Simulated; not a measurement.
# Ca2Cl3LiO8, r2SCAN: a self-consistent calculation at fixed positions

Program: an electronic-structure code (development build), plane waves with its own PAW datasets. The cell is a crystal's, with a point defect. It was generated, and needn't be a real material.

## Input

Lengths are in Å, energies in eV and positions fractional. Keys for the starting density, mixing and convergence are left out.

```yaml
crystal:
  lattice:
    - [6.508087, 0.036135, -0.024681]
    - [-2.173517, 5.751911, -0.037014]
    - [-0.557975, -1.452885, 8.159785]
  atoms:
    - { symbol: Ca, position: [0.11466, 0.980792, 0.259535] }
    - { symbol: Ca, position: [0.875313, 0.012805, 0.739165] }
    - { symbol: Cl, position: [0.284998, 0.711931, 0.048007] }
    - { symbol: Cl, position: [0.708292, 0.281049, 0.950315] }
    - { symbol: Li, position: [0.754472, 0.756562, 0.412461] }
    - { symbol: Cl, position: [0.246588, 0.24256, 0.584864] }
    - { symbol: O, position: [0.8128, 0.808486, 0.045516] }
    - { symbol: O, position: [0.181508, 0.184891, 0.954065] }
    - { symbol: O, position: [0.985735, 0.287495, 0.274492] }
    - { symbol: O, position: [0.013599, 0.709945, 0.723146] }
    - { symbol: O, position: [0.482705, 0.246879, 0.265164] }
    - { symbol: O, position: [0.519936, 0.760277, 0.732858] }
    - { symbol: O, position: [0.245858, 0.746508, 0.414777] }
    - { symbol: O, position: [0.75376, 0.251639, 0.581344] }
kpoints:
  mp_grid: { grid: [3, 3, 3], shift: [0.5, 0.0, 0.5] }
magnetization:
  spin_polarized: false
scf:
  occupations: { method: fermi_dirac, width: 0.0122 }
  lower_state_search: "off"
hamiltonian:
  pseudopotentials: { kind: paw }
  xc: r2scan
basis:
  ecutwfc: 500
```

## Result

- Free energy: -11613.5125 eV per cell, -829.5366 eV per atom (its zero depends on the PAW datasets)
- Energy extrapolated to zero smearing: -11613.5006 eV per cell
- Valence electrons: 92
- k-points at the start of the run: 14
- Spin: not polarised

Electrons near each atom are the smooth valence density's integral over a sphere (radii in Å: Ca 1.40, Cl 1.28, Li 1.40, O 0.95). The spheres may overlap, only waves up to 11 Å⁻¹ are summed, and the values aren't ionic charges.

| Atom | Electrons |
|---|---|
| Ca 1 | 8.52 |
| Ca 2 | 8.53 |
| Cl 3 | 5.86 |
| Cl 4 | 5.86 |
| Li 5 | 2.08 |
| Cl 6 | 5.97 |
| O 7 | 5.21 |
| O 8 | 5.17 |
| O 9 | 5.18 |
| O 10 | 5.17 |
| O 11 | 5.18 |
| O 12 | 5.19 |
| O 13 | 5.18 |
| O 14 | 5.18 |

Long-wave Fourier components of the smooth valence density, as its integral over the cell times exp(-iG·r), in electrons:

| h k l | d, Å | Re | Im |
|---|---|---|---|
| 0 0 1 | 8.146 | 1.47 | 1.92 |
| 1 0 0 | 6.047 | 14.0 | -3.23 |
| 0 1 0 | 5.667 | 15.5 | -3.30 |
| 1 0 -1 | 5.196 | 12.7 | 3.22 |
| 1 -1 0 | 5.180 | 5.08 | 0.05 |
| 0 1 -1 | 5.110 | 5.35 | 2.56 |
| 1 0 1 | 4.575 | -12.2 | 2.42 |
| 1 -1 1 | 4.481 | -5.86 | 1.35 |
| 0 1 1 | 4.298 | -3.42 | 3.09 |
| 1 -1 -1 | 4.269 | 14.5 | -1.28 |
| 0 0 2 | 4.073 | -8.79 | -2.68 |
| 0 1 -2 | 3.637 | -10.1 | -1.39 |
| 1 0 -2 | 3.606 | -11.3 | -1.28 |
| 1 1 0 | 3.542 | 12.4 | 0.47 |

This state isn't known to be the ground state.
